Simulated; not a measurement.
# Rh4Sr2B4, a composed functional: a self-consistent calculation at fixed positions

Program: an electronic-structure code (development build), plane waves with its own PAW datasets. The cell is a slab in vacuum. It was generated, and needn't be a real material.

## Input

Lengths are in Å, energies in eV and positions fractional. Keys for the starting density, mixing and convergence are left out.

```yaml
crystal:
  lattice:
    - [5.354588, 0.0, 0.0]
    - [-2.199066, 4.990444, 0.0]
    - [0.0, 0.0, 21.03205243]
  atoms:
    - { symbol: Rh, position: [0.302412, 0.304752, 0.40414506], spin: 1.0 }
    - { symbol: Rh, position: [0.294111, 0.308563, 0.53555101], spin: 1.0 }
    - { symbol: Rh, position: [0.311182, 0.820919, 0.41100382], spin: 1.0 }
    - { symbol: Rh, position: [0.801456, 0.318287, 0.53245012], spin: 1.0 }
    - { symbol: Sr, position: [0.798749, 0.811724, 0.47147716] }
    - { symbol: Sr, position: [0.321669, 0.826646, 0.59461751] }
    - { symbol: B, position: [0.144818, 0.492116, 0.46874604] }
    - { symbol: B, position: [0.470852, 0.143027, 0.47001959] }
    - { symbol: B, position: [0.977743, 0.138621, 0.59585495] }
    - { symbol: B, position: [0.640612, 0.496408, 0.59394677] }
kpoints:
  mp_grid: { grid: [4, 4, 1], shift: [0.0, 0.5, 0.0] }
magnetization:
  spin_polarized: true
scf:
  occupations: { method: fermi_dirac }
hamiltonian:
  pseudopotentials: { kind: paw }
  xc:
    exchange: { pbe: { weight: 1.0, kappa: 0.647, mu: 0.1116 } }
    correlation: pbe
efield:
  axis: 3
  dipole_correction: true
  amplitude: 0.022
basis:
  ecutwfc: 420
```

## Result

- Free energy: -32835.2006 eV per cell, -3283.5201 eV per atom (its zero depends on the PAW datasets)
- Energy extrapolated to zero smearing: -32835.1243 eV per cell
- Valence electrons: 100
- k-points at the start of the run: 8
- Spin: collinear, with every site's spin moment under 0.01 μB

Electrons near each atom are the smooth valence density's integral over a sphere (radii in Å: Rh 1.40, Sr 1.40, B 1.15). The spheres may overlap, only waves up to 11 Å⁻¹ are summed, and the values aren't ionic charges.

| Atom | Electrons |
|---|---|
| Rh 1 | 16.36 |
| Rh 2 | 16.88 |
| Rh 3 | 16.44 |
| Rh 4 | 16.80 |
| Sr 5 | 8.16 |
| Sr 6 | 8.07 |
| B 7 | 3.05 |
| B 8 | 3.14 |
| B 9 | 2.62 |
| B 10 | 2.62 |

Long-wave Fourier components of the smooth valence density, as its integral over the cell times exp(-iG·r), in electrons:

| h k l | d, Å | Re | Im |
|---|---|---|---|
| 0 0 1 | 21.032 | -89.5 | -5.43 |
| 0 0 2 | 10.516 | 62.1 | 7.97 |
| 0 0 3 | 7.011 | -28.4 | -5.86 |
| 0 0 4 | 5.258 | -0.47 | -0.81 |
| 0 1 0 | 4.990 | -5.33 | -17.4 |
| 1 0 0 | 4.900 | -10.1 | -26.1 |
| 0 1 1 | 4.856 | 8.74 | 15.3 |
| 0 1 -1 | 4.856 | 2.42 | 18.9 |
| 1 0 1 | 4.772 | -2.83 | 25.0 |
| 1 0 -1 | 4.772 | 19.1 | 17.1 |
| 1 -1 0 | 4.526 | 0.36 | -0.51 |
| 0 1 2 | 4.508 | -13.4 | -12.4 |
| 0 1 -2 | 4.508 | 1.01 | -20.0 |
| 1 0 2 | 4.441 | 14.6 | -14.1 |

This state isn't known to be the ground state.
